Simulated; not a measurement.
# O6H6Ho2, a composed functional: a self-consistent calculation at fixed positions

Program: an electronic-structure code (development build), plane waves with its own PAW datasets. The cell is a known structure type with other elements put in, then strained and with its atoms displaced. It was generated, and needn't be a real material.

## Input

Lengths are in Å, energies in eV and positions fractional. Keys for the starting density, mixing and convergence are left out.

```yaml
crystal:
  lattice:
    - [3.143522, 5.352494, 0.374548]
    - [-3.049732, 5.298344, -0.093802]
    - [0.268696, 0.092992, 3.515079]
  atoms:
    - { symbol: O, position: [0.395622, 0.902904, 0.260036] }
    - { symbol: O, position: [0.099798, 0.297023, 0.734293] }
    - { symbol: O, position: [0.705649, 0.409189, 0.259175] }
    - { symbol: O, position: [0.607849, 0.085919, 0.775377] }
    - { symbol: O, position: [0.910036, 0.685655, 0.252376] }
    - { symbol: O, position: [0.31966, 0.614303, 0.763502] }
    - { symbol: H, position: [0.25408, 0.868113, 0.245791] }
    - { symbol: H, position: [0.138749, 0.129922, 0.768618] }
    - { symbol: H, position: [0.868042, 0.256952, 0.255069] }
    - { symbol: H, position: [0.732967, 0.145852, 0.747611] }
    - { symbol: H, position: [0.889251, 0.852855, 0.228908] }
    - { symbol: H, position: [0.125632, 0.766319, 0.744273] }
    - { symbol: Ho, position: [0.330482, 0.327299, 0.269125] }
    - { symbol: Ho, position: [0.67484, 0.658093, 0.779491] }
kpoints:
  mp_grid: { grid: [4, 4, 5], shift: [0.0, 0.5, 0.5] }
magnetization:
  spin_polarized: false
scf:
  occupations: { method: fermi_dirac }
  lower_state_search: "off"
hamiltonian:
  pseudopotentials: { kind: paw }
  xc:
    exchange: { pbe: { weight: 1.0, kappa: 1.034, mu: 0.2246 } }
    correlation: pbesol
basis:
  ecutwfc: 420
```

## Result

- Free energy: -26206.4373 eV per cell, -1871.8884 eV per atom (its zero depends on the PAW datasets)
- Energy extrapolated to zero smearing: -26205.7467 eV per cell
- Valence electrons: 84
- k-points at the start of the run: 40
- Spin: not polarised

Electrons near each atom are the smooth valence density's integral over a sphere (radii in Å: O 0.95, H 0.66, Ho 1.40). The spheres may overlap, only waves up to 11 Å⁻¹ are summed, and the values aren't ionic charges.

| Atom | Electrons |
|---|---|
| O 1 | 5.85 |
| O 2 | 5.93 |
| O 3 | 5.88 |
| O 4 | 5.85 |
| O 5 | 5.87 |
| O 6 | 5.73 |
| H 7 | 0.97 |
| H 8 | 1.14 |
| H 9 | 1.05 |
| H 10 | 0.97 |
| H 11 | 1.06 |
| H 12 | 0.77 |
| Ho 13 | 19.02 |
| Ho 14 | 19.07 |

Long-wave Fourier components of the smooth valence density, as its integral over the cell times exp(-iG·r), in electrons:

| h k l | d, Å | Re | Im |
|---|---|---|---|
| 1 0 0 | 5.344 | -18.1 | 0.32 |
| 1 1 0 | 5.319 | -19.8 | -2.33 |
| 0 1 0 | 5.291 | -19.3 | -0.02 |
| 0 0 1 | 3.481 | 1.11 | -0.26 |
| 1 0 1 | 3.152 | -16.8 | 3.63 |
| 2 1 0 | 3.086 | 16.4 | -0.04 |
| 1 -1 0 | 3.070 | 17.2 | -1.79 |
| 0 1 -1 | 3.059 | 14.6 | 3.70 |
| 1 2 0 | 3.056 | 17.6 | 4.07 |
| 1 1 1 | 2.983 | 14.3 | -0.60 |
| 1 1 -1 | 2.847 | -13.8 | -3.26 |
| 0 1 1 | 2.778 | -13.8 | 3.71 |
| 1 0 -1 | 2.728 | 13.1 | 3.94 |
| 2 0 0 | 2.672 | -16.2 | 1.17 |

This state isn't known to be the ground state.
